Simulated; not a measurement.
# Si2Os2Ho, PBE: a self-consistent calculation at fixed positions

Program: an electronic-structure code (development build), plane waves with its own PAW datasets. The cell is strained, with displaced atoms. It was generated, and needn't be a real material.

## Input

Lengths are in Å, energies in eV and positions fractional. Keys for the starting density, mixing and convergence are left out.

```yaml
crystal:
  lattice:
    - [0.031039, 4.100259, -0.025188]
    - [4.192361, 0.031039, 0.020383]
    - [2.087814, 2.095165, -4.965015]
  atoms:
    - { symbol: Si, position: [0.39436, 0.388367, 0.231899] }
    - { symbol: Si, position: [0.607659, 0.621268, 0.753387] }
    - { symbol: Os, position: [0.764559, 0.245864, 0.500046] }
    - { symbol: Os, position: [0.25112, 0.762446, 0.497968] }
    - { symbol: Ho, position: [0.98507, 0.998553, 0.000733] }
kpoints:
  mp_grid: { grid: [5, 5, 4], shift: [0.5, 0.5, 0.0] }
magnetization:
  spin_polarized: false
scf:
  occupations: { method: fermi_dirac }
  lower_state_search: "off"
hamiltonian:
  pseudopotentials: { kind: paw }
  xc: pbe
basis:
  ecutwfc: 420
```

## Result

- Free energy: -35360.7525 eV per cell, -7072.1505 eV per atom (its zero depends on the PAW datasets)
- Energy extrapolated to zero smearing: -35360.3788 eV per cell
- Valence electrons: 61
- k-points at the start of the run: 51
- Spin: not polarised

Electrons near each atom are the smooth valence density's integral over a sphere (radii in Å: Si 1.40, Os 1.40, Ho 1.40). The spheres may overlap, only waves up to 11 Å⁻¹ are summed, and the values aren't ionic charges.

| Atom | Electrons |
|---|---|
| Si 1 | 3.95 |
| Si 2 | 4.04 |
| Os 3 | 15.01 |
| Os 4 | 15.02 |
| Ho 5 | 18.94 |

Long-wave Fourier components of the smooth valence density, as its integral over the cell times exp(-iG·r), in electrons:

| h k l | d, Å | Re | Im |
|---|---|---|---|
| 0 0 1 | 4.962 | -8.05 | -0.22 |
| 0 1 0 | 3.875 | 14.1 | 0.20 |
| 0 1 1 | 3.848 | 12.0 | 0.05 |
| 1 0 1 | 3.805 | 12.0 | 1.35 |
| 1 0 0 | 3.773 | 13.6 | 1.44 |
| 1 1 1 | 2.953 | -2.41 | 2.60 |
| 1 -1 0 | 2.909 | -2.30 | 1.60 |
| 0 1 -1 | 2.609 | 12.2 | 0.13 |
| 1 0 2 | 2.590 | 13.8 | 1.08 |
| 0 1 2 | 2.584 | 13.6 | 0.04 |
| 1 0 -1 | 2.559 | 12.1 | 1.18 |
| 1 1 2 | 2.540 | 26.7 | 0.17 |
| 1 1 0 | 2.536 | 26.8 | 0.08 |
| 1 -1 1 | 2.527 | 26.5 | 0.70 |

This state isn't known to be the ground state.
